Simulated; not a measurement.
# Er2O2F2, r2SCAN: a self-consistent calculation at fixed positions

Program: an electronic-structure code (development build), plane waves with its own PAW datasets. The cell is a known structure type with other elements put in, at an estimated volume. It was generated, and needn't be a real material.

## Input

Lengths are in Å, energies in eV and positions fractional. Keys for the starting density, mixing and convergence are left out.

```yaml
crystal:
  lattice:
    - [3.571421, 0.0, 0.0]
    - [0.0, 3.571421, 0.0]
    - [0.0, 0.0, 5.93077]
  atoms:
    - { symbol: Er, position: [0.0, 0.5, 0.208] }
    - { symbol: Er, position: [0.5, 0.0, 0.792] }
    - { symbol: O, position: [0.0, 0.0, 0.0] }
    - { symbol: O, position: [0.5, 0.5, 0.0] }
    - { symbol: F, position: [0.0, 0.5, 0.65] }
    - { symbol: F, position: [0.5, 0.0, 0.35] }
kpoints:
  mp_grid: { grid: [5, 5, 3], shift: [0.5, 0.5, 0.0] }
magnetization:
  spin_polarized: false
scf:
  occupations: { method: fermi_dirac }
  lower_state_search: standard
hamiltonian:
  pseudopotentials: { kind: paw }
  xc: r2scan
basis:
  ecutwfc: 500
```

## Result

- Free energy: -26960.6059 eV per cell, -4493.4343 eV per atom (its zero depends on the PAW datasets)
- Energy extrapolated to zero smearing: -26960.2636 eV per cell
- Valence electrons: 70
- k-points at the start of the run: 38 (the crystal's symmetry wasn't imposed)
- Spin: not polarised

Electrons near each atom are the smooth valence density's integral over a sphere (radii in Å: Er 1.40, O 0.95, F 0.96). The spheres may overlap, only waves up to 11 Å⁻¹ are summed, and the values aren't ionic charges.

| Atom | Electrons |
|---|---|
| Er 1 | 20.14 |
| Er 2 | 20.14 |
| O 3 | 5.84 |
| O 4 | 5.84 |
| F 5 | 6.72 |
| F 6 | 6.72 |

Long-wave Fourier components of the smooth valence density, as the integral over the cell of the density times exp(-iG·r), in electrons:

| h k l | d, Å | Re | Im |
|---|---|---|---|
| 0 0 1 | 5.931 | 13.7 | 0.00 |
| 0 1 1 | 3.059 | 0.00 | 19.3 |
| 0 1 -1 | 3.059 | 0.00 | -19.3 |
| 1 0 1 | 3.059 | 0.00 | -19.3 |
| 1 0 -1 | 3.059 | 0.00 | 19.3 |
| 0 0 2 | 2.965 | -19.1 | 0.00 |
| 1 1 0 | 2.525 | -27.5 | 0.00 |
| 1 -1 0 | 2.525 | -27.5 | 0.00 |
| 1 1 1 | 2.324 | 6.77 | 0.00 |
| 1 1 -1 | 2.324 | 6.75 | 0.00 |
| 1 -1 1 | 2.324 | 6.77 | 0.00 |
| 1 -1 -1 | 2.324 | 6.75 | 0.00 |
| 0 1 2 | 2.281 | 0.00 | 20.4 |
| 0 1 -2 | 2.281 | 0.00 | -20.4 |

This state isn't known to be the ground state. Spin polarisation was switched off, and a magnetic state may lie much lower.
